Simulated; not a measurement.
# Ru2Y2In4, PBE with spin-orbit coupling: a self-consistent calculation at fixed positions

Program: an electronic-structure code (development build), plane waves with its own PAW datasets. The cell is a known structure type with other elements put in, then strained and with its atoms displaced. It was generated, and needn't be a real material.

## Input

Lengths are in Å, energies in eV and positions fractional. Keys for the starting density, mixing and convergence are left out.

```yaml
crystal:
  lattice:
    - [4.423275, 0.048829, 0.003586]
    - [2.152683, -5.27573, -0.084377]
    - [-0.006066, -0.120737, -7.386654]
  atoms:
    - { symbol: Ru, position: [0.798183, 0.425502, 0.728479], spin: 2, spin_axis: [-0.00082, -0.01634, -0.99987] }
    - { symbol: Ru, position: [0.233801, 0.549211, 0.233594], spin: 2, spin_axis: [-0.00082, -0.01634, -0.99987] }
    - { symbol: "Y", position: [0.049781, 0.828472, 0.766311] }
    - { symbol: "Y", position: [0.893351, 0.20661, 0.25243] }
    - { symbol: In, position: [0.255342, 0.265074, 0.958622] }
    - { symbol: In, position: [0.687412, 0.733002, 0.470035] }
    - { symbol: In, position: [0.663836, 0.666278, 0.072945] }
    - { symbol: In, position: [0.330478, 0.293492, 0.541678] }
kpoints:
  mp_grid: { grid: [5, 4, 3], shift: [0.0, 0.5, 0.0] }
magnetization:
  noncollinear: true
  spin_orbit: true
scf:
  occupations: { method: cold, width: 0.2243 }
hamiltonian:
  pseudopotentials: { kind: paw_fr }
  xc: pbe
basis:
  ecutwfc: 420
```

## Result

- Free energy: -41858.2593 eV per cell, -5232.2824 eV per atom (its zero depends on the PAW datasets)
- Energy extrapolated to zero smearing: -41858.2576 eV per cell
- Valence electrons: 106
- k-points at the start of the run: 60
- Spin: spinor wavefunctions, with every site's spin moment under 0.01 μB

Electrons near each atom are the smooth valence density's integral over a sphere (radii in Å: Ru 1.40, Y 1.40, In 1.40). The spheres may overlap, only waves up to 11 Å⁻¹ are summed, and the values aren't ionic charges.

| Atom | Electrons |
|---|---|
| Ru 1 | 15.31 |
| Ru 2 | 15.35 |
| Y 3 | 8.86 |
| Y 4 | 9.03 |
| In 5 | 11.76 |
| In 6 | 11.71 |
| In 7 | 11.81 |
| In 8 | 11.72 |

Long-wave Fourier components of the smooth valence density, as its integral over the cell times exp(-iG·r), in electrons:

| h k l | d, Å | Re | Im |
|---|---|---|---|
| 0 0 1 | 7.384 | -0.64 | -1.46 |
| 0 1 0 | 5.297 | -29.3 | -3.79 |
| 0 1 1 | 4.372 | 5.14 | 3.41 |
| 0 1 -1 | 4.239 | -7.38 | -4.02 |
| 1 0 0 | 4.114 | 3.70 | 0.86 |
| 1 1 0 | 4.049 | -13.7 | -4.34 |
| 0 0 2 | 3.692 | -6.00 | -7.77 |
| 1 0 -1 | 3.615 | 10.2 | -9.90 |
| 1 0 1 | 3.573 | -3.62 | -0.47 |
| 1 1 1 | 3.568 | 9.62 | -6.09 |
| 1 1 -1 | 3.534 | -6.07 | -2.82 |
| 0 1 2 | 3.076 | 9.62 | 8.46 |
| 0 1 -2 | 2.984 | 7.03 | -8.14 |
| 1 -1 0 | 2.790 | 16.9 | 2.42 |

This state isn't known to be the ground state.
